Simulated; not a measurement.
# SiONH5, PBE: a self-consistent calculation at fixed positions

Program: an electronic-structure code (development build), plane waves with its own PAW datasets. The system is an isolated atom, molecule or cluster in a periodic box.

## Input

Lengths are in Å, energies in eV and positions fractional. Keys for the starting density, mixing and convergence are left out.

```yaml
crystal:
  lattice:
    - [13.246276, 0.0, 0.0]
    - [0.0, 13.321329, 0.0]
    - [0.0, 0.0, 14.343209]
  atoms:
    - { symbol: Si, position: [0.485944287, 0.479935973, 0.507987462] }
    - { symbol: O, position: [0.59257734, 0.427594164, 0.560031314] }
    - { symbol: "N", position: [0.51413727, 0.517010573, 0.387023922] }
    - { symbol: H, position: [0.450576872, 0.562484341, 0.559376808] }
    - { symbol: H, position: [0.40742266, 0.405127214, 0.504515579] }
    - { symbol: H, position: [0.592430135, 0.450204007, 0.623736012] }
    - { symbol: H, position: [0.516490185, 0.594872786, 0.389126162] }
    - { symbol: H, position: [0.588068376, 0.496288559, 0.376263988] }
kpoints:
  mp_grid: { grid: [1, 1, 1], shift: [0.0, 0.0, 0.0] }
magnetization:
  spin_polarized: false
scf:
  occupations: { method: gaussian, width: 0.0718 }
  lower_state_search: "off"
hamiltonian:
  pseudopotentials: { kind: paw }
  xc: pbe
basis:
  ecutwfc: 420
```

## Result

- Free energy: -1668.0330 eV per cell, -208.5041 eV per atom (its zero depends on the PAW datasets)
- Energy extrapolated to zero smearing: -1668.0330 eV per cell
- Valence electrons: 20
- k-points at the start of the run: 1
- Spin: not polarised

Electrons near each atom are the smooth valence density's integral over a sphere (radii in Å: Si 1.40, O 0.95, N 1.02, H 0.66). The spheres may overlap, only waves up to 11 Å⁻¹ are summed, and the values aren't ionic charges.

| Atom | Electrons |
|---|---|
| Si 1 | 4.67 |
| O 2 | 5.88 |
| N 3 | 5.28 |
| H 4 | 0.78 |
| H 5 | 0.76 |
| H 6 | 1.06 |
| H 7 | 0.92 |
| H 8 | 0.94 |

Long-wave Fourier components of the smooth valence density, as its integral over the cell times exp(-iG·r), in electrons:

| h k l | d, Å | Re | Im |
|---|---|---|---|
| 0 0 1 | 14.343 | -17.1 | -1.15 |
| 0 1 0 | 13.321 | -18.3 | -2.62 |
| 1 0 0 | 13.246 | -17.9 | 3.62 |
| 0 1 1 | 9.761 | 17.2 | 3.89 |
| 0 1 -1 | 9.761 | 13.9 | 1.24 |
| 1 0 1 | 9.731 | 14.4 | -1.50 |
| 1 0 -1 | 9.731 | 15.9 | -4.53 |
| 1 1 0 | 9.393 | 17.7 | -1.31 |
| 1 -1 0 | 9.393 | 15.1 | -5.28 |
| 1 1 1 | 7.858 | -15.8 | -0.15 |
| 1 1 -1 | 7.858 | -14.2 | 1.67 |
| 1 -1 1 | 7.858 | -10.6 | 2.37 |
| 1 -1 -1 | 7.858 | -14.8 | 7.08 |
| 0 0 2 | 7.172 | 9.88 | 0.57 |

This state isn't known to be the ground state.
